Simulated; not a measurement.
# CoPt2Cr, PBE: a self-consistent calculation at fixed positions

Program: an electronic-structure code (development build), plane waves with its own PAW datasets. The cell matches entry 1525473 of the Crystallography Open Database, at 0.976 times its volume per atom.

## Input

Lengths are in Å, energies in eV and positions fractional. Keys for the starting density, mixing and convergence are left out.

```yaml
crystal:
  lattice:
    - [3.787495, 0.0, 0.0]
    - [0.0, 3.787495, 0.0]
    - [0.0, 0.0, 3.715097]
  atoms:
    - { symbol: Co, position: [0.5, 0.5, 0.0] }
    - { symbol: Pt, position: [0.0, 0.5, 0.5] }
    - { symbol: Pt, position: [0.5, 0.0, 0.5] }
    - { symbol: Cr, position: [0.0, 0.0, 0.0] }
kpoints:
  mp_grid: { grid: [5, 5, 5], shift: [0.5, 0.5, 0.0] }
magnetization:
  spin_polarized: false
scf:
  occupations: { method: fermi_dirac }
  lower_state_search: "off"
hamiltonian:
  pseudopotentials: { kind: paw }
  xc: pbe
basis:
  ecutwfc: 420
```

## Result

- Free energy: -33550.1386 eV per cell, -8387.5346 eV per atom (its zero depends on the PAW datasets)
- Energy extrapolated to zero smearing: -33550.0033 eV per cell
- Valence electrons: 67
- k-points at the start of the run: 18
- Spin: not polarised

Electrons near each atom are the smooth valence density's integral over a sphere (radii in Å: Co 1.39, Pt 1.40, Cr 1.40). The spheres may overlap, only waves up to 11 Å⁻¹ are summed, and the values aren't ionic charges.

| Atom | Electrons |
|---|---|
| Co 1 | 16.90 |
| Pt 2 | 17.25 |
| Pt 3 | 17.25 |
| Cr 4 | 13.59 |

Long-wave Fourier components of the smooth valence density, as its integral over the cell times exp(-iG·r), in electrons:

| h k l | d, Å | Re | Im |
|---|---|---|---|
| 0 1 0 | 3.788 | -3.26 | 0.00 |
| 1 0 0 | 3.788 | -3.26 | 0.00 |
| 0 0 1 | 3.715 | -1.10 | 0.00 |
| 1 1 0 | 2.678 | 1.17 | 0.00 |
| 1 -1 0 | 2.678 | 1.17 | 0.00 |
| 0 1 1 | 2.652 | -3.21 | 0.00 |
| 0 1 -1 | 2.652 | -3.21 | 0.00 |
| 1 0 1 | 2.652 | -3.21 | 0.00 |
| 1 0 -1 | 2.652 | -3.21 | 0.00 |
| 1 1 1 | 2.172 | 31.9 | 0.00 |
| 1 1 -1 | 2.172 | 31.9 | 0.00 |
| 1 -1 1 | 2.172 | 31.9 | 0.00 |
| 1 -1 -1 | 2.172 | 31.9 | 0.00 |
| 0 2 0 | 1.894 | 26.7 | 0.00 |

This state isn't known to be the ground state.
